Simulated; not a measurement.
# NbH2, PBE: a self-consistent calculation at fixed positions

Program: an electronic-structure code (development build), plane waves with its own PAW datasets. The cell is strained, with displaced atoms. It was generated, and needn't be a real material.

## Input

Lengths are in Å, energies in eV and positions fractional. Keys for the starting density, mixing and convergence are left out.

```yaml
crystal:
  lattice:
    - [-0.053803, 2.24495, 2.2461]
    - [2.160327, 0.022005, 2.170292]
    - [2.217453, 2.226267, -0.03512]
  atoms:
    - { symbol: Nb, position: [0.997937, 0.011666, 0.966769] }
    - { symbol: H, position: [0.25181, 0.234305, 0.263147] }
    - { symbol: H, position: [0.767295, 0.714629, 0.735712] }
kpoints:
  mp_grid: { grid: [7, 7, 7], shift: [0.0, 0.5, 0.0] }
magnetization:
  spin_polarized: false
scf:
  occupations: { method: fermi_dirac }
  lower_state_search: "off"
hamiltonian:
  pseudopotentials: { kind: paw }
  xc: pbe
basis:
  ecutwfc: 420
```

## Result

- Free energy: -4584.5522 eV per cell, -1528.1841 eV per atom (its zero depends on the PAW datasets)
- Energy extrapolated to zero smearing: -4584.5381 eV per cell
- Valence electrons: 15
- k-points at the start of the run: 172
- Spin: not polarised

Electrons near each atom are the smooth valence density's integral over a sphere (radii in Å: Nb 1.40, H 0.66). The spheres may overlap, only waves up to 11 Å⁻¹ are summed, and the values aren't ionic charges.

| Atom | Electrons |
|---|---|
| Nb 1 | 11.72 |
| H 2 | 0.79 |
| H 3 | 0.80 |

Long-wave Fourier components of the smooth valence density, as its integral over the cell times exp(-iG·r), in electrons:

| h k l | d, Å | Re | Im |
|---|---|---|---|
| 1 0 0 | 2.622 | 5.83 | 0.08 |
| 0 0 1 | 2.594 | 5.43 | 1.19 |
| 1 1 1 | 2.539 | 5.55 | 0.82 |
| 0 1 0 | 2.506 | 5.26 | -0.41 |
| 1 0 1 | 2.224 | 3.36 | 1.06 |
| 1 1 0 | 2.223 | 3.46 | -0.38 |
| 0 1 1 | 2.214 | 3.43 | 0.43 |
| 1 0 -1 | 1.609 | 2.86 | -0.47 |
| 2 1 1 | 1.587 | 2.77 | 0.37 |
| 1 1 2 | 1.571 | 2.57 | 0.79 |
| 1 -1 0 | 1.567 | 2.67 | 0.03 |
| 0 1 -1 | 1.558 | 2.56 | -0.45 |
| 1 2 1 | 1.531 | 2.48 | 0.31 |
| 2 1 0 | 1.366 | 1.23 | -0.07 |

This state isn't known to be the ground state.
